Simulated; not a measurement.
# Ca2Cu2P4, PBE: a self-consistent calculation at fixed positions

Program: an electronic-structure code (development build), plane waves with its own PAW datasets. The cell is a known structure type with other elements put in, then strained and with its atoms displaced. It was generated, and needn't be a real material.

## Input

Lengths are in Å, energies in eV and positions fractional. Keys for the starting density, mixing and convergence are left out.

```yaml
crystal:
  lattice:
    - [4.147509, 0.017182, -0.000238]
    - [2.051812, -5.301283, 0.015586]
    - [0.000408, 0.021092, -7.140335]
  atoms:
    - { symbol: Ca, position: [0.385902, 0.129526, 0.239538] }
    - { symbol: Ca, position: [0.594109, 0.911715, 0.789004] }
    - { symbol: Cu, position: [0.169292, 0.491774, 0.792708] }
    - { symbol: Cu, position: [0.633771, 0.63922, 0.270975] }
    - { symbol: P, position: [0.207201, 0.648123, 0.460351] }
    - { symbol: P, position: [0.865629, 0.295869, 0.001745] }
    - { symbol: P, position: [0.858808, 0.356665, 0.52813] }
    - { symbol: P, position: [0.110151, 0.684562, 0.078674] }
kpoints:
  mp_grid: { grid: [5, 4, 3], shift: [0.0, 0.5, 0.0] }
magnetization:
  spin_polarized: false
scf:
  occupations: { method: fermi_dirac }
  lower_state_search: "off"
hamiltonian:
  pseudopotentials: { kind: paw }
  xc: pbe
basis:
  ecutwfc: 420
```

## Result

- Free energy: -19907.9238 eV per cell, -2488.4905 eV per atom (its zero depends on the PAW datasets)
- Energy extrapolated to zero smearing: -19907.8526 eV per cell
- Valence electrons: 78
- k-points at the start of the run: 30
- Spin: not polarised

Electrons near each atom are the smooth valence density's integral over a sphere (radii in Å: Ca 1.40, Cu 1.40, P 1.39). The spheres may overlap, only waves up to 11 Å⁻¹ are summed, and the values aren't ionic charges.

| Atom | Electrons |
|---|---|
| Ca 1 | 8.57 |
| Ca 2 | 8.41 |
| Cu 3 | 18.60 |
| Cu 4 | 18.82 |
| P 5 | 4.44 |
| P 6 | 4.37 |
| P 7 | 4.32 |
| P 8 | 4.46 |

Long-wave Fourier components of the smooth valence density, as its integral over the cell times exp(-iG·r), in electrons:

| h k l | d, Å | Re | Im |
|---|---|---|---|
| 0 0 1 | 7.140 | 4.87 | -3.10 |
| 0 1 0 | 5.310 | -23.1 | 10.6 |
| 0 1 -1 | 4.273 | -6.27 | 1.99 |
| 0 1 1 | 4.249 | 7.27 | -5.65 |
| 1 0 0 | 3.874 | -7.06 | -2.95 |
| 1 1 0 | 3.852 | -19.7 | -1.64 |
| 0 0 2 | 3.570 | -32.2 | 12.5 |
| 1 0 1 | 3.408 | 18.1 | 12.6 |
| 1 0 -1 | 3.402 | -12.5 | -20.0 |
| 1 1 -1 | 3.393 | 21.5 | 11.9 |
| 1 1 1 | 3.388 | -29.2 | 0.03 |
| 0 1 -2 | 2.971 | 15.0 | -1.89 |
| 0 1 2 | 2.955 | 6.57 | -17.1 |
| 1 -1 0 | 2.704 | 0.56 | 12.9 |

This state isn't known to be the ground state.
